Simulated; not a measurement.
# La2Se2Te4, a composed functional: a self-consistent calculation at fixed positions

Program: an electronic-structure code (development build), plane waves with its own PAW datasets. The cell is a known structure type with other elements put in, then strained and with its atoms displaced. It was generated, and needn't be a real material.

## Input

Lengths are in Å, energies in eV and positions fractional. Keys for the starting density, mixing and convergence are left out.

```yaml
crystal:
  lattice:
    - [4.318231, -0.003721, 0.019401]
    - [2.170045, -12.546969, 0.050871]
    - [-0.019446, 0.014051, -4.337229]
  atoms:
    - { symbol: La, position: [0.224893, 0.65621, 0.800067] }
    - { symbol: La, position: [0.882944, 0.354656, 0.19558] }
    - { symbol: Se, position: [0.337664, 0.425789, 0.771019] }
    - { symbol: Se, position: [0.646331, 0.60037, 0.286673] }
    - { symbol: Te, position: [0.930441, 0.133013, 0.751651] }
    - { symbol: Te, position: [0.026726, 0.860876, 0.219336] }
    - { symbol: Te, position: [0.609015, 0.846928, 0.78308] }
    - { symbol: Te, position: [0.436205, 0.170315, 0.271464] }
kpoints:
  mp_grid: { grid: [3, 1, 3], shift: [0, 0, 0] }
magnetization:
  spin_polarized: false
scf:
  occupations: { method: fermi_dirac }
hamiltonian:
  pseudopotentials: { kind: paw }
  xc:
    exchange: pbe
    correlation: pbe
    exx: { coeff: 0.199, omega: 0.231 }
basis:
  ecutwfc: 420
```

## Result

The hybrid ran on the mesh above. Its free energy and density were then corrected to a 4×2×4 mesh, by adding the change that a PBE run showed between the two meshes.

- Free energy: -51390.4739 eV per cell, -6423.8092 eV per atom (its zero depends on the PAW datasets)
- Valence electrons: 118
- k-points at the start of the run: 5
- Spin: not polarised

Electrons near each atom are the smooth valence density's integral over a sphere (radii in Å: La 1.40, Se 1.40, Te 1.40). The spheres may overlap, only waves up to 11 Å⁻¹ are summed, and the values aren't ionic charges.

| Atom | Electrons |
|---|---|
| La 1 | 8.21 |
| La 2 | 8.12 |
| Se 3 | 15.13 |
| Se 4 | 15.15 |
| Te 5 | 14.01 |
| Te 6 | 14.14 |
| Te 7 | 14.18 |
| Te 8 | 14.10 |

Long-wave Fourier components of the smooth valence density, as the integral over the cell of the density times exp(-iG·r), in electrons:

| h k l | d, Å | Re | Im |
|---|---|---|---|
| 0 1 0 | 12.545 | -2.06 | 2.11 |
| 0 2 0 | 6.272 | -8.27 | -0.70 |
| 0 0 1 | 4.337 | 6.22 | 0.36 |
| 1 1 0 | 4.257 | 5.72 | 5.23 |
| 1 0 0 | 4.254 | -6.92 | 3.11 |
| 0 3 0 | 4.182 | -29.1 | 0.99 |
| 0 1 -1 | 4.107 | -1.09 | 1.99 |
| 0 1 1 | 4.091 | 2.54 | 2.88 |
| 1 2 0 | 3.840 | 3.53 | 4.13 |
| 1 -1 0 | 3.834 | 20.9 | 7.43 |
| 0 2 -1 | 3.578 | 8.18 | 3.56 |
| 0 2 1 | 3.557 | -10.9 | 15.1 |
| 1 3 0 | 3.276 | -11.0 | -6.21 |
| 1 -2 0 | 3.270 | -8.13 | -7.96 |

This state isn't known to be the ground state.
